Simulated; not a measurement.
# Mn2S4K4, r2SCAN: a self-consistent calculation at fixed positions

Program: an electronic-structure code (development build), plane waves with its own PAW datasets. The cell is strained, with displaced atoms. It was generated, and needn't be a real material.

## Input

Lengths are in Å, energies in eV and positions fractional. Keys for the starting density, mixing and convergence are left out.

```yaml
crystal:
  lattice:
    - [0.010563, 0.007981, 6.33168]
    - [7.027236, 0.001991, 0.011851]
    - [3.510151, 6.443929, -3.151754]
  atoms:
    - { symbol: Mn, position: [0.246039, 0.00086, 0.975451] }
    - { symbol: Mn, position: [0.742791, 0.003071, 0.000721] }
    - { symbol: S, position: [0.933057, 0.259292, 0.82263] }
    - { symbol: S, position: [0.111255, 0.693072, 0.20475] }
    - { symbol: S, position: [0.616599, 0.131459, 0.187014] }
    - { symbol: S, position: [0.454649, 0.884853, 0.826445] }
    - { symbol: K, position: [0.135157, 0.212998, 0.267593] }
    - { symbol: K, position: [0.852826, 0.761234, 0.731254] }
    - { symbol: K, position: [0.314236, 0.46924, 0.697444] }
    - { symbol: K, position: [0.656306, 0.54505, 0.293714] }
kpoints:
  mp_grid: { grid: [3, 3, 3], shift: [0.5, 0.0, 0.5] }
magnetization:
  spin_polarized: false
scf:
  occupations: { method: fermi_dirac, width: 0.1333 }
  lower_state_search: "off"
hamiltonian:
  pseudopotentials: { kind: paw }
  xc: r2scan
basis:
  ecutwfc: 500
```

## Result

- Free energy: -17607.0219 eV per cell, -1760.7022 eV per atom (its zero depends on the PAW datasets)
- Energy extrapolated to zero smearing: -17606.6970 eV per cell
- Valence electrons: 90
- k-points at the start of the run: 14
- Spin: not polarised

Electrons near each atom are the smooth valence density's integral over a sphere (radii in Å: Mn 1.40, S 1.32, K 1.40). The spheres may overlap, only waves up to 11 Å⁻¹ are summed, and the values aren't ionic charges.

| Atom | Electrons |
|---|---|
| Mn 1 | 14.34 |
| Mn 2 | 14.41 |
| S 3 | 5.42 |
| S 4 | 5.27 |
| S 5 | 5.25 |
| S 6 | 5.38 |
| K 7 | 7.84 |
| K 8 | 7.83 |
| K 9 | 7.84 |
| K 10 | 7.84 |

Long-wave Fourier components of the smooth valence density, as its integral over the cell times exp(-iG·r), in electrons:

| h k l | d, Å | Re | Im |
|---|---|---|---|
| 0 0 1 | 6.447 | 29.1 | 1.26 |
| 0 1 1 | 6.172 | 24.9 | 1.17 |
| 0 1 0 | 6.169 | 20.0 | -0.22 |
| 1 0 0 | 5.689 | 1.89 | 0.43 |
| 1 0 -1 | 5.678 | -2.35 | 0.83 |
| 1 1 0 | 4.712 | -5.00 | -0.13 |
| 1 -1 -1 | 4.696 | -1.56 | 0.55 |
| 1 1 1 | 3.808 | -5.44 | -4.01 |
| 1 1 -1 | 3.800 | 5.24 | 2.58 |
| 1 -1 0 | 3.799 | 5.92 | 3.34 |
| 1 -1 -2 | 3.793 | -11.0 | -1.52 |
| 0 1 2 | 3.667 | 29.8 | 4.16 |
| 0 1 -1 | 3.666 | 34.5 | -2.97 |
| 1 0 1 | 3.560 | 2.26 | 1.27 |

This state isn't known to be the ground state.
